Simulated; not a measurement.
# Pd2CoO6S, HSE06: a self-consistent calculation at fixed positions

Program: an electronic-structure code (development build), plane waves with its own PAW datasets. The cell is a known structure type with other elements put in, at an estimated volume. It was generated, and needn't be a real material.

## Input

Lengths are in Å, energies in eV and positions fractional. Keys for the starting density, mixing and convergence are left out.

```yaml
crystal:
  lattice:
    - [0.0, 3.619745, 3.619745]
    - [3.619745, 0.0, 3.619745]
    - [3.619745, 3.619745, 0.0]
  atoms:
    - { symbol: Pd, position: [0.25, 0.25, 0.25] }
    - { symbol: Pd, position: [0.75, 0.75, 0.75] }
    - { symbol: Co, position: [0.0, 0.0, 0.0] }
    - { symbol: O, position: [0.7375, 0.2625, 0.2625] }
    - { symbol: O, position: [0.2625, 0.7375, 0.2625] }
    - { symbol: O, position: [0.2625, 0.7375, 0.7375] }
    - { symbol: O, position: [0.7375, 0.2625, 0.7375] }
    - { symbol: O, position: [0.2625, 0.2625, 0.7375] }
    - { symbol: O, position: [0.7375, 0.7375, 0.2625] }
    - { symbol: S, position: [0.5, 0.5, 0.5] }
kpoints:
  mp_grid: { grid: [3, 3, 3], shift: [0, 0, 0] }
magnetization:
  spin_polarized: false
scf:
  occupations: { method: fermi_dirac }
hamiltonian:
  pseudopotentials: { kind: paw }
  xc: hse06
basis:
  ecutwfc: 420
```

## Result

The hybrid ran on the mesh above. Its free energy and density were then corrected to a 4×4×4 mesh, by adding the change that a PBE run showed between the two meshes.

- Free energy: -23362.7775 eV per cell, -2336.2777 eV per atom (its zero depends on the PAW datasets)
- Valence electrons: 95
- k-points at the start of the run: 4
- Spin: not polarised

Electrons near each atom are the smooth valence density's integral over a sphere (radii in Å: Pd 1.40, Co 1.39, O 0.95, S 1.32). The spheres may overlap, only waves up to 11 Å⁻¹ are summed, and the values aren't ionic charges.

| Atom | Electrons |
|---|---|
| Pd 1 | 16.91 |
| Pd 2 | 16.91 |
| Co 3 | 17.60 |
| O 4 | 5.77 |
| O 5 | 5.77 |
| O 6 | 5.77 |
| O 7 | 5.77 |
| O 8 | 5.77 |
| O 9 | 5.77 |
| S 10 | 7.68 |

Long-wave Fourier components of the smooth valence density, as its integral over the cell times exp(-iG·r), in electrons:

| h k l | d, Å | Re | Im |
|---|---|---|---|
| 0 0 1 | 4.180 | 8.22 | 0.00 |
| 0 1 0 | 4.180 | 8.22 | 0.00 |
| 1 0 0 | 4.180 | 8.22 | 0.00 |
| 1 1 1 | 4.180 | 8.22 | 0.00 |
| 0 1 1 | 3.620 | -0.17 | 0.00 |
| 1 0 1 | 3.620 | -0.17 | 0.00 |
| 1 1 0 | 3.620 | -0.17 | 0.00 |
| 0 1 -1 | 2.559 | 25.4 | 0.00 |
| 1 0 -1 | 2.559 | 25.4 | 0.00 |
| 1 1 2 | 2.559 | 25.4 | 0.00 |
| 1 2 1 | 2.559 | 25.4 | 0.00 |
| 1 -1 0 | 2.559 | 25.4 | 0.00 |
| 2 1 1 | 2.559 | 25.4 | 0.00 |
| 0 1 2 | 2.183 | 9.74 | 0.00 |

This state isn't known to be the ground state.
